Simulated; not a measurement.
# B2Pd, a composed functional with spin-orbit coupling: a self-consistent calculation at fixed positions

Program: an electronic-structure code (development build), plane waves with its own PAW datasets. The cell is a known structure type with other elements put in, then strained and with its atoms displaced. It was generated, and needn't be a real material.

## Input

Lengths are in Å, energies in eV and positions fractional. Keys for the starting density, mixing and convergence are left out.

```yaml
crystal:
  lattice:
    - [3.078539, 0.038668, -0.003408]
    - [-1.505782, 2.658583, 0.064857]
    - [-0.00382, 0.081748, 3.390391]
  atoms:
    - { symbol: B, position: [0.264476, 0.660342, 0.466331] }
    - { symbol: B, position: [0.679117, 0.313452, 0.483604] }
    - { symbol: Pd, position: [0.979603, 0.961327, 0.021188] }
kpoints:
  mp_grid: { grid: [4, 4, 3], shift: [0, 0, 0] }
magnetization:
  noncollinear: true
  spin_orbit: true
scf:
  occupations: { method: fermi_dirac }
hamiltonian:
  pseudopotentials: { kind: paw_fr }
  xc:
    exchange: hjs_pbesol
    correlation: pbesol
    exx: { coeff: 0.32, omega: 0.195 }
basis:
  ecutwfc: 420
```

## Result

The hybrid ran on the mesh above. Its free energy and density were then corrected to a 7×7×5 mesh, by adding the change that a PBEsol run showed between the two meshes.

- Free energy: -7238.0442 eV per cell, -2412.6814 eV per atom (its zero depends on the PAW datasets)
- Valence electrons: 24
- k-points at the start of the run: 26
- Spin: spinor wavefunctions, with every site's spin moment under 0.01 μB

Electrons near each atom are the smooth valence density's integral over a sphere (radii in Å: B 1.15, Pd 1.40). The spheres may overlap, only waves up to 11 Å⁻¹ are summed, and the values aren't ionic charges.

| Atom | Electrons |
|---|---|
| B 1 | 3.28 |
| B 2 | 3.22 |
| Pd 3 | 17.59 |

Long-wave Fourier components of the smooth valence density, as its integral over the cell times exp(-iG·r), in electrons:

| h k l | d, Å | Re | Im |
|---|---|---|---|
| 0 0 1 | 3.388 | 9.35 | -2.21 |
| 1 0 0 | 2.697 | 10.0 | 1.25 |
| 0 1 0 | 2.675 | 9.20 | 2.47 |
| 1 -1 0 | 2.639 | 8.69 | -1.37 |
| 0 1 1 | 2.150 | 8.82 | 1.05 |
| 1 0 1 | 2.132 | 8.28 | 0.01 |
| 1 -1 -1 | 2.109 | 8.98 | 0.10 |
| 1 0 -1 | 2.088 | 7.88 | 2.06 |
| 1 -1 1 | 2.056 | 8.41 | -1.70 |
| 0 1 -1 | 2.052 | 7.61 | 2.82 |
| 0 0 2 | 1.694 | 5.94 | -1.30 |
| 1 1 0 | 1.560 | 4.13 | 1.62 |
| 2 -1 0 | 1.539 | 4.46 | 0.07 |
| 1 -2 0 | 1.526 | 4.27 | -1.54 |

This state isn't known to be the ground state.
